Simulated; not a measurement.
# KAg2PS4, a composed functional: a self-consistent calculation at fixed positions

Program: an electronic-structure code (development build), plane waves with its own PAW datasets. The cell matches entry 1509658 of the Crystallography Open Database, at 0.996 times its volume per atom.

## Input

Lengths are in Å, energies in eV and positions fractional. Keys for the starting density, mixing and convergence are left out.

```yaml
crystal:
  lattice:
    - [-3.319087, 3.319087, 4.079165]
    - [3.319087, -3.319087, 4.079165]
    - [3.319087, 3.319087, -4.079165]
  atoms:
    - { symbol: K, position: [0.5, 0.5, 0.0] }
    - { symbol: Ag, position: [0.75, 0.25, 0.5] }
    - { symbol: Ag, position: [0.25, 0.75, 0.5] }
    - { symbol: P, position: [0.0, 0.0, 0.0] }
    - { symbol: S, position: [0.32111, 0.32111, 0.36262] }
    - { symbol: S, position: [0.67889, 0.04151, 0.0] }
    - { symbol: S, position: [0.95849, 0.95849, 0.63738] }
    - { symbol: S, position: [0.04151, 0.67889, 0.0] }
kpoints:
  mp_grid: { grid: [4, 4, 4], shift: [0.0, 0.0, 0.0] }
magnetization:
  spin_polarized: false
scf:
  occupations: { method: cold, width: 0.0341 }
  lower_state_search: "off"
hamiltonian:
  pseudopotentials: { kind: paw }
  xc: { exchange: b88, correlation: none }
basis:
  ecutwfc: 420
```

## Result

- Free energy: -20901.9577 eV per cell, -2612.7447 eV per atom (its zero depends on the PAW datasets)
- Energy extrapolated to zero smearing: -20901.9577 eV per cell
- Valence electrons: 76
- k-points at the start of the run: 13
- Spin: not polarised

Electrons near each atom are the smooth valence density's integral over a sphere (radii in Å: K 1.40, Ag 1.40, P 1.39, S 1.32). The spheres may overlap, only waves up to 11 Å⁻¹ are summed, and the values aren't ionic charges.

| Atom | Electrons |
|---|---|
| K 1 | 7.84 |
| Ag 2 | 18.00 |
| Ag 3 | 18.00 |
| P 4 | 5.56 |
| S 5 | 5.50 |
| S 6 | 5.50 |
| S 7 | 5.50 |
| S 8 | 5.50 |

Long-wave Fourier components of the smooth valence density, as its integral over the cell times exp(-iG·r), in electrons:

| h k l | d, Å | Re | Im |
|---|---|---|---|
| 0 1 -1 | 5.149 | 1.17 | 0.00 |
| 1 0 0 | 5.149 | 1.17 | 0.00 |
| 0 1 0 | 5.149 | 1.17 | 0.00 |
| 1 0 -1 | 5.149 | 1.17 | 0.00 |
| 0 0 1 | 4.694 | -18.8 | 0.00 |
| 1 -1 0 | 4.694 | -18.8 | 0.00 |
| 1 1 -1 | 4.079 | -23.8 | 0.00 |
| 1 -1 1 | 3.319 | 26.5 | 0.00 |
| 1 -1 -1 | 3.319 | 26.5 | 0.00 |
| 0 2 -1 | 3.079 | 32.2 | -8.93 |
| 1 1 0 | 3.079 | 32.2 | 8.93 |
| 1 1 -2 | 3.079 | 32.2 | 8.93 |
| 2 0 -1 | 3.079 | 32.2 | -8.93 |
| 1 0 1 | 2.790 | -4.93 | 5.05 |

This state isn't known to be the ground state.
